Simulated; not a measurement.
# Pt4S5K2, LDA: a self-consistent calculation at fixed positions

Program: an electronic-structure code (development build), plane waves with its own PAW datasets. The cell is a crystal's, with a point defect. It was generated, and needn't be a real material.

## Input

Lengths are in Å, energies in eV and positions fractional. Keys for the starting density, mixing and convergence are left out.

```yaml
crystal:
  lattice:
    - [7.33151, 0.11359, -0.05098]
    - [-3.567383, 5.779212, -0.054752]
    - [-3.679363, 1.804209, 6.088511]
  atoms:
    - { symbol: Pt, position: [0.999485, 0.493834, 0.506523] }
    - { symbol: Pt, position: [0.494113, 0.006613, 0.495282] }
    - { symbol: Pt, position: [0.007139, 0.999978, 0.500358] }
    - { symbol: S, position: [0.736978, 0.773164, 0.684145] }
    - { symbol: S, position: [0.231562, 0.27203, 0.692255] }
    - { symbol: S, position: [0.274384, 0.736551, 0.314389] }
    - { symbol: S, position: [0.769186, 0.723494, 0.316309] }
    - { symbol: S, position: [0.277567, 0.233514, 0.313527] }
    - { symbol: K, position: [0.701931, 0.301367, 0.093943] }
    - { symbol: K, position: [0.30937, 0.707967, 0.897559] }
    - { symbol: Pt, position: [0.501029, 0.506954, 0.498291] }
kpoints:
  mp_grid: { grid: [3, 3, 3], shift: [0.5, 0.0, 0.0] }
magnetization:
  spin_polarized: false
scf:
  occupations: { method: fermi_dirac }
  lower_state_search: "off"
hamiltonian:
  pseudopotentials: { kind: paw }
  xc: lda
total_charge: 2
basis:
  ecutwfc: 420
```

## Result

- Free energy: -56340.3294 eV per cell, -5121.8481 eV per atom (its zero depends on the PAW datasets)
- Energy extrapolated to zero smearing: -56340.2165 eV per cell
- Valence electrons: 118
- k-points at the start of the run: 14
- Spin: not polarised

Electrons near each atom are the smooth valence density's integral over a sphere (radii in Å: Pt 1.40, S 1.32, K 1.40). The spheres may overlap, only waves up to 11 Å⁻¹ are summed, and the values aren't ionic charges.

| Atom | Electrons |
|---|---|
| Pt 1 | 16.87 |
| Pt 2 | 17.02 |
| Pt 3 | 17.17 |
| S 4 | 5.46 |
| S 5 | 5.44 |
| S 6 | 5.36 |
| S 7 | 5.47 |
| S 8 | 5.54 |
| K 9 | 7.81 |
| K 10 | 7.83 |
| Pt 11 | 17.34 |

Long-wave Fourier components of the smooth valence density, as its integral over the cell times exp(-iG·r), in electrons:

| h k l | d, Å | Re | Im |
|---|---|---|---|
| 0 0 1 | 6.088 | -60.0 | -3.99 |
| 1 0 0 | 5.904 | -5.58 | -5.59 |
| 1 -1 -1 | 5.796 | -6.34 | -3.38 |
| 0 1 0 | 5.600 | -4.77 | 4.15 |
| 1 0 -1 | 5.250 | -7.43 | 0.98 |
| 1 -1 0 | 5.089 | 1.65 | 0.01 |
| 0 1 1 | 4.856 | -6.92 | -1.65 |
| 2 -1 -1 | 3.664 | 8.68 | -1.03 |
| 1 -1 -2 | 3.654 | -5.32 | 0.54 |
| 1 0 1 | 3.650 | 0.65 | 3.84 |
| 0 1 -1 | 3.644 | 0.99 | -1.03 |
| 1 1 0 | 3.481 | 1.77 | -2.25 |
| 1 -2 -1 | 3.390 | 8.20 | 2.57 |
| 1 0 -2 | 3.197 | -12.0 | 4.55 |

This state isn't known to be the ground state.
